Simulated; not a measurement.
# Ge2Au2Sr, PBE: a self-consistent calculation at fixed positions

Program: an electronic-structure code (development build), plane waves with its own PAW datasets. The cell is a known structure type with other elements put in, at an estimated volume. It was generated, and needn't be a real material.

## Input

Lengths are in Å, energies in eV and positions fractional. Keys for the starting density, mixing and convergence are left out.

```yaml
crystal:
  lattice:
    - [0.0, 4.483099, 0.0]
    - [4.483099, 0.0, 0.0]
    - [2.241549, 2.241549, -5.465351]
  atoms:
    - { symbol: Ge, position: [0.386, 0.386, 0.228] }
    - { symbol: Ge, position: [0.614, 0.614, 0.772] }
    - { symbol: Au, position: [0.75, 0.25, 0.5] }
    - { symbol: Au, position: [0.25, 0.75, 0.5] }
    - { symbol: Sr, position: [0.0, 0.0, 0.0] }
kpoints:
  mp_grid: { grid: [4, 4, 4], shift: [0.0, 0.0, 0.5] }
magnetization:
  spin_polarized: false
scf:
  occupations: { method: cold, width: 0.0191 }
  lower_state_search: "off"
hamiltonian:
  pseudopotentials: { kind: paw }
  xc: pbe
basis:
  ecutwfc: 420
```

## Result

- Free energy: -38435.1550 eV per cell, -7687.0310 eV per atom (its zero depends on the PAW datasets)
- Energy extrapolated to zero smearing: -38435.1547 eV per cell
- Valence electrons: 76
- k-points at the start of the run: 11
- Spin: not polarised

Electrons near each atom are the smooth valence density's integral over a sphere (radii in Å: Ge 1.40, Au 1.40, Sr 1.40). The spheres may overlap, only waves up to 11 Å⁻¹ are summed, and the values aren't ionic charges.

| Atom | Electrons |
|---|---|
| Ge 1 | 12.98 |
| Ge 2 | 12.98 |
| Au 3 | 17.84 |
| Au 4 | 17.84 |
| Sr 5 | 7.98 |

Long-wave Fourier components of the smooth valence density, as its integral over the cell times exp(-iG·r), in electrons:

| h k l | d, Å | Re | Im |
|---|---|---|---|
| 0 0 1 | 5.465 | -21.6 | 0.00 |
| 0 1 0 | 4.148 | -10.7 | 0.00 |
| 0 1 1 | 4.148 | -10.7 | 0.00 |
| 1 0 0 | 4.148 | -10.7 | 0.00 |
| 1 0 1 | 4.148 | -10.7 | 0.00 |
| 1 1 1 | 3.170 | 0.23 | 0.00 |
| 1 -1 0 | 3.170 | 0.23 | 0.00 |
| 0 1 2 | 2.828 | 14.4 | 0.00 |
| 0 1 -1 | 2.828 | 14.4 | 0.00 |
| 1 0 2 | 2.828 | 14.4 | 0.00 |
| 1 0 -1 | 2.828 | 14.4 | 0.00 |
| 1 1 0 | 2.742 | 28.1 | 0.00 |
| 1 1 2 | 2.742 | 28.1 | 0.00 |
| 1 -1 1 | 2.742 | 28.1 | 0.00 |

This state isn't known to be the ground state.
